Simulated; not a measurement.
# La2Rh6B4, PBE: a self-consistent calculation at fixed positions

Program: an electronic-structure code (development build), plane waves with its own PAW datasets. The cell is a known structure type with other elements put in, at an estimated volume. It was generated, and needn't be a real material.

## Input

Lengths are in Å, energies in eV and positions fractional. Keys for the starting density, mixing and convergence are left out.

```yaml
crystal:
  lattice:
    - [2.72573289, 4.72110945, 0.0]
    - [8.17720066, -4.72110945, 0.0]
    - [0.0, 0.0, 3.12340277]
  atoms:
    - { symbol: La, position: [0.0, 0.0, 0.0] }
    - { symbol: La, position: [0.5, 0.5, 0.0] }
    - { symbol: Rh, position: [0.25, 0.25, 0.5], spin: 1.0 }
    - { symbol: Rh, position: [0.75, 0.75, 0.5], spin: 1.0 }
    - { symbol: Rh, position: [0.0, 0.5, 0.5], spin: 1.0 }
    - { symbol: Rh, position: [0.5, 0.0, 0.5], spin: 1.0 }
    - { symbol: Rh, position: [0.25, 0.75, 0.5], spin: 1.0 }
    - { symbol: Rh, position: [0.75, 0.25, 0.5], spin: 1.0 }
    - { symbol: B, position: [0.0, 0.33333, 0.0] }
    - { symbol: B, position: [0.5, 0.83333, 0.0] }
    - { symbol: B, position: [0.0, 0.66667, 0.0] }
    - { symbol: B, position: [0.5, 0.16667, 0.0] }
kpoints:
  mp_grid: { grid: [4, 2, 6], shift: [0.5, 0.0, 0.0] }
magnetization:
  spin_polarized: true
scf:
  occupations: { method: fermi_dirac, width: 0.0273 }
hamiltonian:
  pseudopotentials: { kind: paw }
  xc: pbe
basis:
  ecutwfc: 420
```

## Result

- Free energy: -51549.1056 eV per cell, -4295.7588 eV per atom (its zero depends on the PAW datasets)
- Energy extrapolated to zero smearing: -51549.0971 eV per cell
- Valence electrons: 136
- k-points at the start of the run: 16
- Spin: collinear, with every site's spin moment under 0.01 μB

Electrons near each atom are the smooth valence density's integral over a sphere (radii in Å: La 1.40, Rh 1.40, B 1.15). The spheres may overlap, only waves up to 11 Å⁻¹ are summed, and the values aren't ionic charges.

| Atom | Electrons |
|---|---|
| La 1 | 8.39 |
| La 2 | 8.39 |
| Rh 3 | 16.64 |
| Rh 4 | 16.64 |
| Rh 5 | 16.64 |
| Rh 6 | 16.64 |
| Rh 7 | 16.64 |
| Rh 8 | 16.64 |
| B 9 | 2.99 |
| B 10 | 2.99 |
| B 11 | 2.99 |
| B 12 | 2.99 |

Long-wave Fourier components of the smooth valence density, as its integral over the cell times exp(-iG·r), in electrons:

| h k l | d, Å | Re | Im |
|---|---|---|---|
| 0 2 0 | 4.721 | -18.2 | 0.00 |
| 1 -1 0 | 4.721 | -18.1 | 0.00 |
| 1 1 0 | 4.721 | -18.1 | 0.00 |
| 0 0 1 | 3.123 | -51.8 | 0.00 |
| 1 -3 0 | 2.726 | -8.79 | 0.00 |
| 1 3 0 | 2.726 | -8.79 | 0.00 |
| 2 0 0 | 2.726 | -8.75 | 0.00 |
| 0 2 1 | 2.605 | 22.7 | 0.00 |
| 0 2 -1 | 2.605 | 22.7 | 0.00 |
| 1 1 1 | 2.605 | 22.7 | 0.00 |
| 1 1 -1 | 2.605 | 22.7 | 0.00 |
| 1 -1 1 | 2.605 | 22.7 | 0.00 |
| 1 -1 -1 | 2.605 | 22.7 | 0.00 |
| 0 4 0 | 2.361 | 53.2 | 0.00 |

This state isn't known to be the ground state.
